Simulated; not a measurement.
# B4Pd4, PBEsol: a self-consistent calculation at fixed positions

Program: an electronic-structure code (development build), plane waves with its own PAW datasets. The cell is a known structure type with other elements put in, then strained and with its atoms displaced. It was generated, and needn't be a real material.

## Input

Lengths are in Å, energies in eV and positions fractional. Keys for the starting density, mixing and convergence are left out.

```yaml
crystal:
  lattice:
    - [5.000687, 0.005059, 0.002475]
    - [0.003054, 3.016529, 0.000361]
    - [0.002712, 0.000655, 5.482748]
  atoms:
    - { symbol: B, position: [0.160517, 0.228247, 0.593418] }
    - { symbol: B, position: [0.31345, 0.751251, 0.075856] }
    - { symbol: B, position: [0.689709, 0.251268, 0.935776] }
    - { symbol: B, position: [0.827391, 0.703496, 0.422687] }
    - { symbol: Pd, position: [0.005383, 0.286813, 0.212773] }
    - { symbol: Pd, position: [0.506933, 0.756853, 0.689951] }
    - { symbol: Pd, position: [0.533181, 0.27851, 0.302497] }
    - { symbol: Pd, position: [0.981137, 0.755122, 0.776398] }
kpoints:
  mp_grid: { grid: [4, 6, 4], shift: [0.0, 0.5, 0.0] }
magnetization:
  spin_polarized: false
scf:
  occupations: { method: fermi_dirac, width: 0.0111 }
  lower_state_search: "off"
hamiltonian:
  pseudopotentials: { kind: paw }
  xc: pbesol
basis:
  ecutwfc: 420
```

## Result

- Free energy: -28234.5173 eV per cell, -3529.3147 eV per atom (its zero depends on the PAW datasets)
- Energy extrapolated to zero smearing: -28234.5168 eV per cell
- Valence electrons: 84
- k-points at the start of the run: 48
- Spin: not polarised

Electrons near each atom are the smooth valence density's integral over a sphere (radii in Å: B 1.15, Pd 1.40). The spheres may overlap, only waves up to 11 Å⁻¹ are summed, and the values aren't ionic charges.

| Atom | Electrons |
|---|---|
| B 1 | 3.00 |
| B 2 | 2.70 |
| B 3 | 2.87 |
| B 4 | 3.29 |
| Pd 5 | 18.07 |
| Pd 6 | 17.91 |
| Pd 7 | 17.99 |
| Pd 8 | 18.14 |

Long-wave Fourier components of the smooth valence density, as its integral over the cell times exp(-iG·r), in electrons:

| h k l | d, Å | Re | Im |
|---|---|---|---|
| 0 0 1 | 5.483 | -4.42 | 0.00 |
| 1 0 0 | 5.001 | 0.75 | 5.21 |
| 1 0 1 | 3.696 | 11.9 | -0.80 |
| 1 0 -1 | 3.693 | 11.4 | -1.26 |
| 0 1 0 | 3.017 | -4.11 | 0.45 |
| 0 0 2 | 2.741 | -33.6 | -2.32 |
| 0 1 1 | 2.643 | -37.2 | 3.82 |
| 0 1 -1 | 2.643 | 37.4 | -6.35 |
| 1 1 0 | 2.585 | -0.51 | -0.90 |
| 1 -1 0 | 2.581 | -0.97 | -0.40 |
| 2 0 0 | 2.500 | 35.7 | -3.27 |
| 1 0 2 | 2.405 | -6.83 | -2.82 |
| 1 0 -2 | 2.403 | 0.66 | -1.88 |
| 1 1 1 | 2.339 | -0.07 | -2.06 |

This state isn't known to be the ground state.
